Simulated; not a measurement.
# Ir4As12, PBE: a self-consistent calculation at fixed positions

Program: an electronic-structure code (development build), plane waves with its own PAW datasets. The cell is disordered. It was generated, and needn't be a real material.

## Input

Lengths are in Å, energies in eV and positions fractional. Keys for the starting density, mixing and convergence are left out.

```yaml
crystal:
  lattice:
    - [7.505322, 0.122731, -0.848757]
    - [0.004628, 7.685194, -0.548671]
    - [0.976029, 0.46568, 5.625002]
  atoms:
    - { symbol: Ir, position: [0.941229, 0.445904, 0.514397] }
    - { symbol: Ir, position: [0.904662, 0.093261, 0.779474] }
    - { symbol: Ir, position: [0.172725, 0.61834, 0.105726] }
    - { symbol: Ir, position: [0.309098, 0.959469, 0.904749] }
    - { symbol: As, position: [0.313802, 0.385798, 0.43518] }
    - { symbol: As, position: [0.577972, 0.61994, 0.35491] }
    - { symbol: As, position: [0.969636, 0.911154, 0.271502] }
    - { symbol: As, position: [0.276159, 0.037379, 0.419548] }
    - { symbol: As, position: [0.775491, 0.207716, 0.237315] }
    - { symbol: As, position: [0.608216, 0.942399, 0.573759] }
    - { symbol: As, position: [0.489853, 0.603168, 0.817432] }
    - { symbol: As, position: [0.815858, 0.615325, 0.980345] }
    - { symbol: As, position: [0.602304, 0.288864, 0.653876] }
    - { symbol: As, position: [0.121719, 0.252598, 0.101022] }
    - { symbol: As, position: [0.067321, 0.761215, 0.672371] }
    - { symbol: As, position: [0.640173, 0.911581, 0.10176] }
kpoints:
  mp_grid: { grid: [3, 3, 3], shift: [0.5, 0.0, 0.5] }
magnetization:
  spin_polarized: false
scf:
  occupations: { method: gaussian, width: 0.2241 }
  lower_state_search: "off"
hamiltonian:
  pseudopotentials: { kind: paw }
  xc: pbe
basis:
  ecutwfc: 420
```

## Result

- Free energy: -106004.9405 eV per cell, -6625.3088 eV per atom (its zero depends on the PAW datasets)
- Energy extrapolated to zero smearing: -106004.8014 eV per cell
- Valence electrons: 248
- k-points at the start of the run: 14
- Spin: not polarised

Electrons near each atom are the smooth valence density's integral over a sphere (radii in Å: Ir 1.40, As 1.40). The spheres may overlap, only waves up to 11 Å⁻¹ are summed, and the values aren't ionic charges.

| Atom | Electrons |
|---|---|
| Ir 1 | 15.55 |
| Ir 2 | 15.58 |
| Ir 3 | 15.60 |
| Ir 4 | 15.60 |
| As 5 | 13.88 |
| As 6 | 13.86 |
| As 7 | 13.88 |
| As 8 | 13.82 |
| As 9 | 13.89 |
| As 10 | 13.88 |
| As 11 | 13.84 |
| As 12 | 13.83 |
| As 13 | 13.89 |
| As 14 | 13.83 |
| As 15 | 13.82 |
| As 16 | 13.96 |

Long-wave Fourier components of the smooth valence density, as its integral over the cell times exp(-iG·r), in electrons:

| h k l | d, Å | Re | Im |
|---|---|---|---|
| 0 1 0 | 7.702 | 10.9 | 8.06 |
| 1 0 0 | 7.538 | 8.49 | 6.80 |
| 0 0 1 | 5.717 | -6.47 | -6.93 |
| 1 1 0 | 5.454 | 4.38 | -5.19 |
| 1 -1 0 | 5.323 | -0.51 | 8.34 |
| 1 0 1 | 4.693 | 6.91 | -12.8 |
| 0 1 1 | 4.612 | -0.12 | 21.4 |
| 0 1 -1 | 4.569 | 12.0 | 17.7 |
| 1 0 -1 | 4.429 | 15.9 | 8.71 |
| 1 1 1 | 4.049 | -0.52 | 4.61 |
| 1 -1 1 | 3.967 | 17.1 | 0.27 |
| 0 2 0 | 3.851 | 18.6 | -7.70 |
| 1 1 -1 | 3.851 | -3.43 | -26.1 |
| 1 -1 -1 | 3.829 | -16.0 | 24.3 |

This state isn't known to be the ground state.
